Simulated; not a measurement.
# Hg2NbSe4, RPBE with spin-orbit coupling: a self-consistent calculation at fixed positions

Program: an electronic-structure code (development build), plane waves with its own PAW datasets. The cell is a known structure type with other elements put in, then strained and with its atoms displaced. It was generated, and needn't be a real material.

## Input

Lengths are in Å, energies in eV and positions fractional. Keys for the starting density, mixing and convergence are left out.

```yaml
crystal:
  lattice:
    - [-0.025543, 5.565173, -0.00639]
    - [5.591798, -0.025543, 0.001522]
    - [2.781618, 2.776149, -5.53518]
  atoms:
    - { symbol: Hg, position: [0.761552, 0.251837, 0.489641] }
    - { symbol: Hg, position: [0.482112, 0.466059, 0.018984] }
    - { symbol: Nb, position: [0.25865, 0.744895, 0.491692] }
    - { symbol: Se, position: [0.113968, 0.671427, 0.262567] }
    - { symbol: Se, position: [0.298362, 0.351344, 0.75745] }
    - { symbol: Se, position: [0.638839, 0.076925, 0.232972] }
    - { symbol: Se, position: [0.95104, 0.903778, 0.731681] }
kpoints:
  mp_grid: { grid: [4, 4, 3], shift: [0.5, 0.5, 0.5] }
magnetization:
  noncollinear: true
  spin_orbit: true
scf:
  occupations: { method: fermi_dirac }
hamiltonian:
  pseudopotentials: { kind: paw_fr }
  xc: rpbe
basis:
  ecutwfc: 420
```

## Result

- Free energy: -54198.4578 eV per cell, -7742.6368 eV per atom (its zero depends on the PAW datasets)
- Energy extrapolated to zero smearing: -54198.4267 eV per cell
- Valence electrons: 117
- k-points at the start of the run: 24
- Spin: spinor wavefunctions, with every site's spin moment under 0.01 μB

Electrons near each atom are the smooth valence density's integral over a sphere (radii in Å: Hg 1.40, Nb 1.40, Se 1.40). The spheres may overlap, only waves up to 11 Å⁻¹ are summed, and the values aren't ionic charges.

| Atom | Electrons |
|---|---|
| Hg 1 | 18.74 |
| Hg 2 | 18.65 |
| Nb 3 | 12.08 |
| Se 4 | 15.43 |
| Se 5 | 15.24 |
| Se 6 | 15.33 |
| Se 7 | 15.23 |

Long-wave Fourier components of the smooth valence density, as its integral over the cell times exp(-iG·r), in electrons:

| h k l | d, Å | Re | Im |
|---|---|---|---|
| 0 0 1 | 5.533 | -11.1 | -3.64 |
| 0 1 0 | 4.992 | -7.91 | -7.59 |
| 0 1 1 | 4.990 | -7.44 | -0.55 |
| 1 0 1 | 4.976 | -9.69 | 1.65 |
| 1 0 0 | 4.967 | -5.27 | -2.75 |
| 1 -1 0 | 3.963 | -8.18 | 0.89 |
| 1 1 1 | 3.926 | -6.29 | 2.89 |
| 1 -1 1 | 3.225 | 32.3 | 41.0 |
| 1 -1 -1 | 3.219 | 32.6 | -43.7 |
| 1 1 2 | 3.204 | 35.1 | -38.6 |
| 1 1 0 | 3.200 | 33.1 | 43.3 |
| 0 1 -1 | 3.080 | -18.3 | 1.17 |
| 0 1 2 | 3.078 | -19.2 | -12.9 |
| 1 0 2 | 3.078 | -16.5 | 13.6 |

This state isn't known to be the ground state.
